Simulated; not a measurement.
# S5AsSc, PBE: a self-consistent calculation at fixed positions

Program: an electronic-structure code (development build), plane waves with its own PAW datasets. The cell is a known structure type with other elements put in, then strained and with its atoms displaced. It was generated, and needn't be a real material.

## Input

Lengths are in Å, energies in eV and positions fractional. Keys for the starting density, mixing and convergence are left out.

```yaml
crystal:
  lattice:
    - [4.514184, 0.003256, -0.069491]
    - [0.003256, 4.284784, 0.039886]
    - [-0.125375, 0.071962, 7.868526]
  atoms:
    - { symbol: S, position: [0.9821, 0.48183, 0.285103] }
    - { symbol: S, position: [0.53494, 0.972587, 0.267781] }
    - { symbol: S, position: [0.022036, 0.549202, 0.725982] }
    - { symbol: S, position: [0.489972, 0.051773, 0.695203] }
    - { symbol: S, position: [0.994523, 0.020663, 0.990347] }
    - { symbol: As, position: [0.012517, 0.983225, 0.524505] }
    - { symbol: Sc, position: [0.504046, 0.51327, 0.987858] }
kpoints:
  mp_grid: { grid: [4, 4, 3], shift: [0.0, 0.0, 0.5] }
magnetization:
  spin_polarized: false
scf:
  occupations: { method: fermi_dirac, width: 0.0581 }
  lower_state_search: "off"
hamiltonian:
  pseudopotentials: { kind: paw }
  xc: pbe
total_charge: 1
basis:
  ecutwfc: 420
```

## Result

- Free energy: -11508.0018 eV per cell, -1644.0003 eV per atom (its zero depends on the PAW datasets)
- Energy extrapolated to zero smearing: -11507.9669 eV per cell
- Valence electrons: 55
- k-points at the start of the run: 26
- Spin: not polarised

Electrons near each atom are the smooth valence density's integral over a sphere (radii in Å: S 1.32, As 1.40, Sc 1.40). The spheres may overlap, only waves up to 11 Å⁻¹ are summed, and the values aren't ionic charges.

| Atom | Electrons |
|---|---|
| S 1 | 4.84 |
| S 2 | 4.86 |
| S 3 | 5.01 |
| S 4 | 4.98 |
| S 5 | 4.91 |
| As 6 | 13.58 |
| Sc 7 | 9.01 |

Long-wave Fourier components of the smooth valence density, as its integral over the cell times exp(-iG·r), in electrons:

| h k l | d, Å | Re | Im |
|---|---|---|---|
| 0 0 1 | 7.865 | -3.03 | 2.98 |
| 1 0 0 | 4.513 | 8.10 | -0.07 |
| 0 1 0 | 4.284 | 7.86 | 1.56 |
| 1 0 -1 | 3.968 | -16.8 | -0.36 |
| 0 0 2 | 3.932 | 8.80 | -2.94 |
| 1 0 1 | 3.862 | -12.6 | 2.67 |
| 0 1 1 | 3.792 | -15.0 | 0.37 |
| 0 1 -1 | 3.733 | -14.9 | -1.87 |
| 1 1 0 | 3.110 | 8.77 | 0.71 |
| 1 -1 0 | 3.104 | 8.59 | -1.50 |
| 1 0 -2 | 3.012 | 6.30 | 1.42 |
| 0 1 2 | 2.924 | 6.10 | -3.97 |
| 1 -1 -1 | 2.922 | -1.64 | 0.62 |
| 1 0 2 | 2.920 | 4.80 | -3.01 |

This state isn't known to be the ground state.
